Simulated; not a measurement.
# Sn, r2SCAN: a self-consistent calculation at fixed positions

Program: an electronic-structure code (development build), plane waves with its own PAW datasets. The system is an isolated atom, molecule or cluster in a periodic box.

## Input

Lengths are in Å, energies in eV and positions fractional. Keys for the starting density, mixing and convergence are left out.

```yaml
crystal:
  lattice:
    - [8.386895, 0.0, 0.0]
    - [0.0, 8.386895, 0.0]
    - [0.0, 0.0, 8.386895]
  atoms:
    - { symbol: Sn, position: [0.5, 0.5, 0.5], spin: 2.0 }
kpoints:
  mp_grid: { grid: [1, 1, 1], shift: [0.0, 0.0, 0.0] }
magnetization:
  spin_polarized: true
scf:
  occupations: { method: gaussian, width: 0.0995 }
hamiltonian:
  pseudopotentials: { kind: paw }
  xc: r2scan
basis:
  ecutwfc: 500
```

## Result

- Free energy: -6035.3588 eV per cell, -6035.3588 eV per atom (its zero depends on the PAW datasets)
- Energy extrapolated to zero smearing: -6035.3588 eV per cell
- Valence electrons: 14
- k-points at the start of the run: 1 (the crystal's symmetry wasn't imposed)
- Spin: collinear
- Total spin moment of the cell: about 2.0 μB

Electrons near each atom are the smooth valence density's integral over a sphere (radii in Å: Sn 1.40). The spheres may overlap, only waves up to 11 Å⁻¹ are summed, and the values aren't ionic charges. The spin moments are the program's own, from other spheres that don't overlap.

| Atom | Electrons | Spin moment, μB |
|---|---|---|
| Sn 1 | 11.97 | 1.99 |

Long-wave Fourier components of the smooth valence density, as its integral over the cell times exp(-iG·r), in electrons:

| h k l | d, Å | Re | Im |
|---|---|---|---|
| 0 0 1 | 8.387 | -12.8 | 0.00 |
| 0 1 0 | 8.387 | -12.8 | 0.00 |
| 1 0 0 | 8.387 | -12.8 | 0.00 |
| 0 1 1 | 5.930 | 11.6 | 0.00 |
| 0 1 -1 | 5.930 | 11.9 | 0.00 |
| 1 0 1 | 5.930 | 12.0 | 0.00 |
| 1 0 -1 | 5.930 | 11.6 | 0.00 |
| 1 1 0 | 5.930 | 11.6 | 0.00 |
| 1 -1 0 | 5.930 | 12.0 | 0.00 |
| 1 1 1 | 4.842 | -10.8 | 0.00 |
| 1 1 -1 | 4.842 | -10.8 | 0.00 |
| 1 -1 1 | 4.842 | -11.3 | 0.00 |
| 1 -1 -1 | 4.842 | -10.8 | 0.00 |
| 0 0 2 | 4.193 | 10.2 | 0.00 |

This state isn't known to be the ground state.
